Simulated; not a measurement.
# Co2La4In16, a composed functional: a self-consistent calculation at fixed positions

Program: an electronic-structure code (development build), plane waves with its own PAW datasets. The cell is a slab in vacuum. It was generated, and needn't be a real material.

## Input

Lengths are in Å, energies in eV and positions fractional. Keys for the starting density, mixing and convergence are left out.

```yaml
crystal:
  lattice:
    - [15.381065, 0.0, 0.0]
    - [0.148903, 4.719517, 0.0]
    - [0.0, 0.0, 24.04242417]
  atoms:
    - { symbol: Co, position: [0.423558, 0.991404, 0.41276141] }
    - { symbol: Co, position: [0.217943, 0.936622, 0.56844694] }
    - { symbol: La, position: [0.800145, 0.999101, 0.35354172] }
    - { symbol: La, position: [0.602626, 0.974427, 0.50446261] }
    - { symbol: La, position: [0.032459, 0.971991, 0.47270692] }
    - { symbol: La, position: [0.840926, 0.93217, 0.62651078] }
    - { symbol: In, position: [0.814664, 0.974787, 0.48965593] }
    - { symbol: In, position: [0.627623, 0.953483, 0.64645828] }
    - { symbol: In, position: [0.913404, 0.4978, 0.41164693] }
    - { symbol: In, position: [0.729086, 0.458958, 0.56736836] }
    - { symbol: In, position: [0.482256, 0.476329, 0.44688186] }
    - { symbol: In, position: [0.298444, 0.441057, 0.60814682] }
    - { symbol: In, position: [0.581469, 0.005372, 0.37412762] }
    - { symbol: In, position: [0.389993, 0.948016, 0.52694188] }
    - { symbol: In, position: [0.342537, 0.492869, 0.37312006] }
    - { symbol: In, position: [0.146715, 0.444988, 0.53294509] }
    - { symbol: In, position: [0.246472, 0.980783, 0.45005985] }
    - { symbol: In, position: [0.049831, 0.949549, 0.60730003] }
    - { symbol: In, position: [0.697899, 0.490811, 0.43108948] }
    - { symbol: In, position: [0.504614, 0.44066, 0.58631064] }
    - { symbol: In, position: [0.136092, 0.488081, 0.3968504] }
    - { symbol: In, position: [0.93363, 0.45225, 0.55313921] }
kpoints:
  mp_grid: { grid: [2, 4, 1], shift: [0.5, 0.5, 0.0] }
magnetization:
  spin_polarized: false
scf:
  occupations: { method: fermi_dirac }
  lower_state_search: "off"
hamiltonian:
  pseudopotentials: { kind: paw }
  xc: { exchange: { rpbe: 0.37, b88: 0.63 }, correlation: lda }
efield:
  axis: 3
  dipole_correction: true
  amplitude: 0.056
basis:
  ecutwfc: 420
```

## Result

- Free energy: -126364.2928 eV per cell, -5743.8315 eV per atom (its zero depends on the PAW datasets)
- Energy extrapolated to zero smearing: -126363.9989 eV per cell
- Valence electrons: 286
- k-points at the start of the run: 4
- Spin: not polarised

Electrons near each atom are the smooth valence density's integral over a sphere (radii in Å: Co 1.39, La 1.40, In 1.40). The spheres may overlap, only waves up to 11 Å⁻¹ are summed, and the values aren't ionic charges.

| Atom | Electrons |
|---|---|
| Co 1 | 16.52 |
| Co 2 | 16.41 |
| La 3 | 8.24 |
| La 4 | 8.33 |
| La 5 | 8.30 |
| La 6 | 8.28 |
| In 7 | 11.53 |
| In 8 | 11.38 |
| In 9 | 11.53 |
| In 10 | 11.54 |
| In 11 | 11.61 |
| In 12 | 11.38 |
| In 13 | 11.49 |
| In 14 | 11.48 |
| In 15 | 11.41 |
| In 16 | 11.55 |
| In 17 | 11.48 |
| In 18 | 11.47 |
| In 19 | 11.54 |
| In 20 | 11.42 |
| In 21 | 11.42 |
| In 22 | 11.55 |

Long-wave Fourier components of the smooth valence density, as its integral over the cell times exp(-iG·r), in electrons:

| h k l | d, Å | Re | Im |
|---|---|---|---|
| 0 0 1 | 24.042 | -242 | -4.22 |
| 1 0 0 | 15.373 | -16.5 | -6.21 |
| 1 0 1 | 12.952 | 10.5 | 20.1 |
| 1 0 -1 | 12.952 | 12.5 | -1.39 |
| 0 0 2 | 12.021 | 133 | 5.44 |
| 1 0 2 | 9.470 | -0.78 | -32.4 |
| 1 0 -2 | 9.470 | 0.71 | 4.61 |
| 0 0 3 | 8.014 | -18.6 | -2.54 |
| 2 0 0 | 7.687 | -11.3 | 4.14 |
| 2 0 1 | 7.322 | 21.8 | -8.83 |
| 2 0 -1 | 7.322 | -4.91 | 0.50 |
| 1 0 3 | 7.106 | -4.60 | 31.6 |
| 1 0 -3 | 7.106 | -15.7 | -9.88 |
| 2 0 2 | 6.476 | -20.6 | 13.6 |

This state isn't known to be the ground state.
